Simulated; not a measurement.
# Zr2Te2Sn2, PBE: a self-consistent calculation at fixed positions

Program: an electronic-structure code (development build), plane waves with its own PAW datasets. The cell is a known structure type with other elements put in, then strained and with its atoms displaced. It was generated, and needn't be a real material.

## Input

Lengths are in Å, energies in eV and positions fractional. Keys for the starting density, mixing and convergence are left out.

```yaml
crystal:
  lattice:
    - [4.13807, -0.110096, 0.087922]
    - [-0.110096, 4.071742, 0.173723]
    - [0.197422, 0.390082, 8.97647]
  atoms:
    - { symbol: Zr, position: [0.011766, 0.536432, 0.239836] }
    - { symbol: Zr, position: [0.480989, 0.97513, 0.760748] }
    - { symbol: Te, position: [0.005549, 0.499292, 0.613747] }
    - { symbol: Te, position: [0.494102, 0.997027, 0.367581] }
    - { symbol: Sn, position: [0.002, 0.006488, 0.003075] }
    - { symbol: Sn, position: [0.542752, 0.479109, 0.008824] }
kpoints:
  mp_grid: { grid: [4, 5, 2], shift: [0.0, 0.0, 0.5] }
magnetization:
  spin_polarized: false
scf:
  occupations: { method: fermi_dirac, width: 0.0479 }
  lower_state_search: "off"
hamiltonian:
  pseudopotentials: { kind: paw }
  xc: pbe
basis:
  ecutwfc: 420
```

## Result

- Free energy: -34378.9628 eV per cell, -5729.8271 eV per atom (its zero depends on the PAW datasets)
- Energy extrapolated to zero smearing: -34378.9567 eV per cell
- Valence electrons: 84
- k-points at the start of the run: 20
- Spin: not polarised

Electrons near each atom are the smooth valence density's integral over a sphere (radii in Å: Zr 1.40, Te 1.40, Sn 1.40). The spheres may overlap, only waves up to 11 Å⁻¹ are summed, and the values aren't ionic charges.

| Atom | Electrons |
|---|---|
| Zr 1 | 10.00 |
| Zr 2 | 9.89 |
| Te 3 | 14.09 |
| Te 4 | 14.12 |
| Sn 5 | 12.55 |
| Sn 6 | 12.53 |

Long-wave Fourier components of the smooth valence density, as its integral over the cell times exp(-iG·r), in electrons:

| h k l | d, Å | Re | Im |
|---|---|---|---|
| 0 0 1 | 8.945 | 6.15 | -2.22 |
| 0 0 2 | 4.472 | 5.27 | -1.47 |
| 1 0 0 | 4.130 | 0.43 | 0.20 |
| 0 1 0 | 4.056 | 0.16 | 1.46 |
| 0 1 1 | 3.822 | 1.71 | -2.28 |
| 1 0 1 | 3.818 | -0.14 | 4.13 |
| 1 0 -1 | 3.685 | -0.98 | 1.57 |
| 0 1 -1 | 3.578 | 0.36 | -0.54 |
| 0 1 2 | 3.145 | -2.52 | 17.9 |
| 1 0 2 | 3.107 | 2.87 | -17.1 |
| 0 0 3 | 2.982 | 26.1 | 0.45 |
| 1 -1 0 | 2.979 | -14.6 | -3.46 |
| 1 0 -2 | 2.966 | 2.13 | 22.6 |
| 0 1 -2 | 2.881 | -1.79 | -23.5 |

This state isn't known to be the ground state.
